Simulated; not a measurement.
# I6, PBE: a self-consistent calculation at fixed positions

Program: an electronic-structure code (development build), plane waves with its own PAW datasets. The cell is a known structure type with other elements put in, then strained and with its atoms displaced. It was generated, and needn't be a real material.

## Input

Lengths are in Å, energies in eV and positions fractional. Keys for the starting density, mixing and convergence are left out.

```yaml
crystal:
  lattice:
    - [4.40054, 0.051461, 0.213698]
    - [-2.155703, 3.714139, -0.186335]
    - [0.688974, -0.295913, 14.44732]
  atoms:
    - { symbol: I, position: [0.377983, 0.706879, 0.998712] }
    - { symbol: I, position: [0.663075, 0.333673, 0.500338] }
    - { symbol: I, position: [0.329526, 0.650285, 0.376168] }
    - { symbol: I, position: [0.648017, 0.308563, 0.873033] }
    - { symbol: I, position: [0.993649, 0.003038, 0.626005] }
    - { symbol: I, position: [0.968295, 0.002625, 0.12758] }
kpoints:
  mp_grid: { grid: [5, 5, 2], shift: [0.0, 0.0, 0.0] }
magnetization:
  spin_polarized: false
scf:
  occupations: { method: methfessel_paxton, width: 0.0471 }
  lower_state_search: "off"
hamiltonian:
  pseudopotentials: { kind: paw }
  xc: pbe
basis:
  ecutwfc: 420
```

## Result

- Free energy: -45073.5317 eV per cell, -7512.2553 eV per atom (its zero depends on the PAW datasets)
- Energy extrapolated to zero smearing: -45073.5318 eV per cell
- Valence electrons: 102
- k-points at the start of the run: 26
- Spin: not polarised

Electrons near each atom are the smooth valence density's integral over a sphere (radii in Å: I 1.40). The spheres may overlap, only waves up to 11 Å⁻¹ are summed, and the values aren't ionic charges.

| Atom | Electrons |
|---|---|
| I 1 | 14.99 |
| I 2 | 14.98 |
| I 3 | 15.02 |
| I 4 | 15.02 |
| I 5 | 15.02 |
| I 6 | 15.01 |

Long-wave Fourier components of the smooth valence density, as its integral over the cell times exp(-iG·r), in electrons:

| h k l | d, Å | Re | Im |
|---|---|---|---|
| 0 0 1 | 14.387 | -0.35 | 0.28 |
| 0 0 2 | 7.193 | 29.5 | 0.16 |
| 0 0 3 | 4.796 | -0.83 | 0.14 |
| 1 0 0 | 3.826 | -3.89 | 3.79 |
| 1 0 1 | 3.756 | -16.2 | -3.98 |
| 1 -1 0 | 3.738 | 0.75 | 3.85 |
| 0 1 0 | 3.736 | 3.41 | -0.70 |
| 1 -1 1 | 3.714 | 14.9 | 6.38 |
| 0 1 -1 | 3.655 | -9.83 | 5.19 |
| 1 0 -1 | 3.642 | 9.06 | -1.81 |
| 0 0 4 | 3.597 | -23.2 | 1.11 |
| 0 1 1 | 3.579 | 18.7 | 8.47 |
| 1 -1 -1 | 3.530 | -16.3 | 8.02 |
| 1 0 2 | 3.469 | -10.5 | -33.2 |

This state isn't known to be the ground state.
